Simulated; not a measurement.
# NHo, a composed functional: a self-consistent calculation at fixed positions

Program: an electronic-structure code (development build), plane waves with its own PAW datasets. The cell is a known structure type with other elements put in, then strained and with its atoms displaced. It was generated, and needn't be a real material.

## Input

Lengths are in Å, energies in eV and positions fractional. Keys for the starting density, mixing and convergence are left out.

```yaml
crystal:
  lattice:
    - [-0.037111, 2.538752, 2.483238]
    - [2.460877, -0.024457, 2.470583]
    - [2.442699, 2.507919, -0.006279]
  atoms:
    - { symbol: "N", position: [0.939143, 0.084693, 0.993046] }
    - { symbol: Ho, position: [0.496937, 0.513907, 0.524194] }
kpoints:
  mp_grid: { grid: [6, 6, 6], shift: [0.0, 0.5, 0.0] }
magnetization:
  spin_polarized: false
scf:
  occupations: { method: fermi_dirac, width: 0.0714 }
  lower_state_search: "off"
hamiltonian:
  pseudopotentials: { kind: paw }
  xc: { exchange: { rpw86: 0.32, slater: 0.68 }, correlation: pbesol }
basis:
  ecutwfc: 420
```

## Result

- Free energy: -11527.2496 eV per cell, -5763.6248 eV per atom (its zero depends on the PAW datasets)
- Energy extrapolated to zero smearing: -11527.0657 eV per cell
- Valence electrons: 26
- k-points at the start of the run: 108
- Spin: not polarised

Electrons near each atom are the smooth valence density's integral over a sphere (radii in Å: N 1.02, Ho 1.40). The spheres may overlap, only waves up to 11 Å⁻¹ are summed, and the values aren't ionic charges.

| Atom | Electrons |
|---|---|
| N 1 | 4.69 |
| Ho 2 | 19.02 |

Long-wave Fourier components of the smooth valence density, as its integral over the cell times exp(-iG·r), in electrons:

| h k l | d, Å | Re | Im |
|---|---|---|---|
| 1 0 0 | 2.912 | -10.1 | 1.01 |
| 0 1 0 | 2.892 | -10.3 | -0.56 |
| 0 0 1 | 2.865 | -9.65 | 2.13 |
| 1 1 1 | 2.854 | -9.48 | 2.51 |
| 1 0 1 | 2.535 | 14.4 | -0.34 |
| 1 1 0 | 2.480 | 14.4 | -1.22 |
| 0 1 1 | 2.470 | 13.8 | -4.09 |
| 1 -1 0 | 1.789 | 8.92 | 2.10 |
| 2 1 1 | 1.775 | 9.25 | -1.16 |
| 0 1 -1 | 1.771 | 9.16 | -0.33 |
| 1 0 -1 | 1.757 | 9.10 | 1.83 |
| 1 1 2 | 1.750 | 8.71 | -2.91 |
| 1 2 1 | 1.743 | 8.53 | -3.22 |
| 2 0 1 | 1.534 | -5.51 | 1.46 |

This state isn't known to be the ground state.
